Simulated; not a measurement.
# Si4Tm2, r2SCAN: a self-consistent calculation at fixed positions

Program: an electronic-structure code (development build), plane waves with its own PAW datasets. The cell matches entry 4344491 of the Crystallography Open Database, at 1.030 times its volume per atom.

## Input

Lengths are in Å, energies in eV and positions fractional. Keys for the starting density, mixing and convergence are left out.

```yaml
crystal:
  lattice:
    - [7.6152653, 0.0, 0.0]
    - [-1.90381632, 3.29751087, 0.0]
    - [0.0, 0.0, 4.11062729]
  atoms:
    - { symbol: Si, position: [0.16665, 0.6667, 0.5] }
    - { symbol: Si, position: [0.66665, 0.6667, 0.5] }
    - { symbol: Si, position: [0.3333, 0.3333, 0.5] }
    - { symbol: Si, position: [0.8333, 0.3333, 0.5] }
    - { symbol: Tm, position: [0.0, 0.0, 0.0], spin: 2.0 }
    - { symbol: Tm, position: [0.5, 0.0, 0.0], spin: -2.0 }
kpoints:
  mp_grid: { grid: [3, 6, 5], shift: [0.5, 0.0, 0.5] }
magnetization:
  spin_polarized: true
scf:
  occupations: { method: fermi_dirac }
hamiltonian:
  pseudopotentials: { kind: paw }
  xc: r2scan
basis:
  ecutwfc: 500
```

## Result

- Free energy: -28404.6489 eV per cell, -4734.1082 eV per atom (its zero depends on the PAW datasets)
- Energy extrapolated to zero smearing: -28404.5687 eV per cell
- Valence electrons: 62
- k-points at the start of the run: 46 (the crystal's symmetry wasn't imposed)
- Spin: collinear
- Total spin moment of the cell: about 0.0 μB

Electrons near each atom are the smooth valence density's integral over a sphere (radii in Å: Si 1.40, Tm 1.40). The spheres may overlap, only waves up to 11 Å⁻¹ are summed, and the values aren't ionic charges. The spin moments are the program's own, from other spheres that don't overlap.

| Atom | Electrons | Spin moment, μB |
|---|---|---|
| Si 1 | 4.01 | 0.00 |
| Si 2 | 4.01 | 0.00 |
| Si 3 | 4.01 | 0.00 |
| Si 4 | 4.01 | 0.00 |
| Tm 5 | 20.95 | 1.48 |
| Tm 6 | 20.95 | -1.48 |

Long-wave Fourier components of the smooth valence density, as its integral over the cell times exp(-iG·r), in electrons:

| h k l | d, Å | Re | Im |
|---|---|---|---|
| 0 0 1 | 4.111 | 28.4 | 0.00 |
| 0 1 0 | 3.297 | 30.3 | 0.00 |
| 2 0 0 | 3.297 | 30.3 | 0.00 |
| 2 -1 0 | 3.297 | 30.3 | 0.00 |
| 0 1 1 | 2.572 | 29.7 | 0.00 |
| 0 1 -1 | 2.572 | 29.7 | 0.00 |
| 2 0 1 | 2.572 | 29.7 | 0.00 |
| 2 0 -1 | 2.572 | 29.7 | 0.00 |
| 2 -1 1 | 2.572 | 29.7 | 0.00 |
| 2 -1 -1 | 2.572 | 29.7 | 0.00 |
| 0 0 2 | 2.055 | 24.0 | 0.00 |
| 2 1 0 | 1.904 | 21.7 | 0.00 |
| 2 -2 0 | 1.904 | 21.7 | 0.00 |
| 4 -1 0 | 1.904 | 21.7 | 0.00 |

This state isn't known to be the ground state. An open f shell has many self-consistent states, and a run often ends in a higher one.
